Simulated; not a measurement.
# ScPt3, r2SCAN: a self-consistent calculation at fixed positions

Program: an electronic-structure code (development build), plane waves with its own PAW datasets. The cell is disordered. It was generated, and needn't be a real material.

## Input

Lengths are in Å, energies in eV and positions fractional. Keys for the starting density, mixing and convergence are left out.

```yaml
crystal:
  lattice:
    - [4.367463, -0.184611, -0.381641]
    - [0.18274, 3.606327, 0.464537]
    - [-0.631999, 0.01252, 4.317703]
  atoms:
    - { symbol: Sc, position: [0.534641, 0.787267, 0.627688] }
    - { symbol: Pt, position: [0.591514, 0.335975, 0.176781] }
    - { symbol: Pt, position: [0.997218, 0.853919, 0.177391] }
    - { symbol: Pt, position: [0.071937, 0.389101, 0.794479] }
kpoints:
  mp_grid: { grid: [4, 5, 4], shift: [0.0, 0.0, 0.5] }
magnetization:
  spin_polarized: false
scf:
  occupations: { method: fermi_dirac }
  lower_state_search: "off"
hamiltonian:
  pseudopotentials: { kind: paw }
  xc: r2scan
basis:
  ecutwfc: 500
```

## Result

- Free energy: -39753.1104 eV per cell, -9938.2776 eV per atom (its zero depends on the PAW datasets)
- Energy extrapolated to zero smearing: -39753.0689 eV per cell
- Valence electrons: 65
- k-points at the start of the run: 40
- Spin: not polarised

Electrons near each atom are the smooth valence density's integral over a sphere (radii in Å: Sc 1.40, Pt 1.40). The spheres may overlap, only waves up to 11 Å⁻¹ are summed, and the values aren't ionic charges.

| Atom | Electrons |
|---|---|
| Sc 1 | 9.73 |
| Pt 2 | 17.28 |
| Pt 3 | 17.26 |
| Pt 4 | 17.26 |

Long-wave Fourier components of the smooth valence density, as its integral over the cell times exp(-iG·r), in electrons:

| h k l | d, Å | Re | Im |
|---|---|---|---|
| 1 0 0 | 4.269 | 6.89 | 3.44 |
| 0 0 1 | 4.213 | 10.4 | -5.78 |
| 0 1 0 | 3.612 | -6.88 | -1.82 |
| 1 0 -1 | 3.421 | -1.56 | -3.37 |
| 0 1 1 | 2.929 | -1.17 | -14.1 |
| 1 1 0 | 2.794 | 2.73 | 4.88 |
| 1 -1 0 | 2.723 | 1.70 | -2.84 |
| 1 0 1 | 2.702 | 15.1 | 3.52 |
| 1 -1 -1 | 2.590 | 28.4 | -0.20 |
| 0 1 -1 | 2.588 | -3.86 | 1.20 |
| 1 1 -1 | 2.390 | -9.75 | 27.8 |
| 1 1 1 | 2.271 | 18.1 | -12.5 |
| 2 0 0 | 2.134 | 18.4 | -13.7 |
| 2 0 -1 | 2.111 | 1.76 | -1.10 |

This state isn't known to be the ground state.
